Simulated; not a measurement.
# O8Li2Fe2P2, PBE: a self-consistent calculation at fixed positions

Program: an electronic-structure code (development build), plane waves with its own PAW datasets. The cell is strained, with displaced atoms. It was generated, and needn't be a real material.

## Input

Lengths are in Å, energies in eV and positions fractional. Keys for the starting density, mixing and convergence are left out.

```yaml
crystal:
  lattice:
    - [2.762315, 4.119952, -0.022227]
    - [2.787234, -4.13662, 0.000366]
    - [0.024376, 0.016851, -6.201627]
  atoms:
    - { symbol: O, position: [0.708332, 0.755684, 0.761102] }
    - { symbol: O, position: [0.283661, 0.243257, 0.243545] }
    - { symbol: O, position: [0.765711, 0.72419, 0.258778] }
    - { symbol: O, position: [0.252128, 0.29455, 0.737181] }
    - { symbol: Li, position: [0.658678, 0.382847, 0.732381] }
    - { symbol: Li, position: [0.308573, 0.692156, 0.254537] }
    - { symbol: Fe, position: [0.005612, 0.979564, 0.992885] }
    - { symbol: Fe, position: [0.012526, 0.990556, 0.470216] }
    - { symbol: P, position: [0.356531, 0.64953, 0.760273] }
    - { symbol: P, position: [0.638409, 0.370616, 0.287807] }
    - { symbol: O, position: [0.232408, 0.736798, 0.942803] }
    - { symbol: O, position: [0.750076, 0.236151, 0.457098] }
    - { symbol: O, position: [0.750649, 0.263241, 0.014909] }
    - { symbol: O, position: [0.2537, 0.745612, 0.554739] }
kpoints:
  mp_grid: { grid: [4, 4, 3], shift: [0.5, 0.0, 0.0] }
magnetization:
  spin_polarized: false
scf:
  occupations: { method: fermi_dirac }
  lower_state_search: "off"
hamiltonian:
  pseudopotentials: { kind: paw }
  xc: pbe
basis:
  ecutwfc: 420
```

## Result

- Free energy: -15422.1228 eV per cell, -1101.5802 eV per atom (its zero depends on the PAW datasets)
- Energy extrapolated to zero smearing: -15422.0065 eV per cell
- Valence electrons: 96
- k-points at the start of the run: 24
- Spin: not polarised

Electrons near each atom are the smooth valence density's integral over a sphere (radii in Å: O 0.95, Li 1.40, Fe 1.40, P 1.39). The spheres may overlap, only waves up to 11 Å⁻¹ are summed, and the values aren't ionic charges.

| Atom | Electrons |
|---|---|
| O 1 | 5.83 |
| O 2 | 5.77 |
| O 3 | 5.80 |
| O 4 | 5.78 |
| Li 5 | 4.20 |
| Li 6 | 3.22 |
| Fe 7 | 15.55 |
| Fe 8 | 15.72 |
| P 9 | 9.62 |
| P 10 | 7.95 |
| O 11 | 6.04 |
| O 12 | 5.94 |
| O 13 | 5.57 |
| O 14 | 5.93 |

Long-wave Fourier components of the smooth valence density, as its integral over the cell times exp(-iG·r), in electrons:

| h k l | d, Å | Re | Im |
|---|---|---|---|
| 0 0 1 | 6.201 | -0.63 | 0.00 |
| 0 1 0 | 4.619 | 18.2 | 3.45 |
| 1 0 0 | 4.593 | 19.7 | -1.86 |
| 1 -1 0 | 4.128 | 21.9 | -4.29 |
| 0 1 1 | 3.710 | -5.84 | -1.90 |
| 1 0 1 | 3.708 | 6.18 | -2.36 |
| 0 1 -1 | 3.698 | 5.14 | 4.76 |
| 1 0 -1 | 3.674 | -3.93 | 3.30 |
| 1 -1 1 | 3.445 | -5.84 | -3.22 |
| 1 -1 -1 | 3.428 | 5.65 | 1.77 |
| 0 0 2 | 3.101 | 13.0 | 7.59 |
| 1 1 0 | 2.775 | 28.0 | 1.80 |
| 1 0 2 | 2.581 | 21.9 | 5.26 |
| 0 1 2 | 2.579 | 22.9 | 4.75 |

This state isn't known to be the ground state.
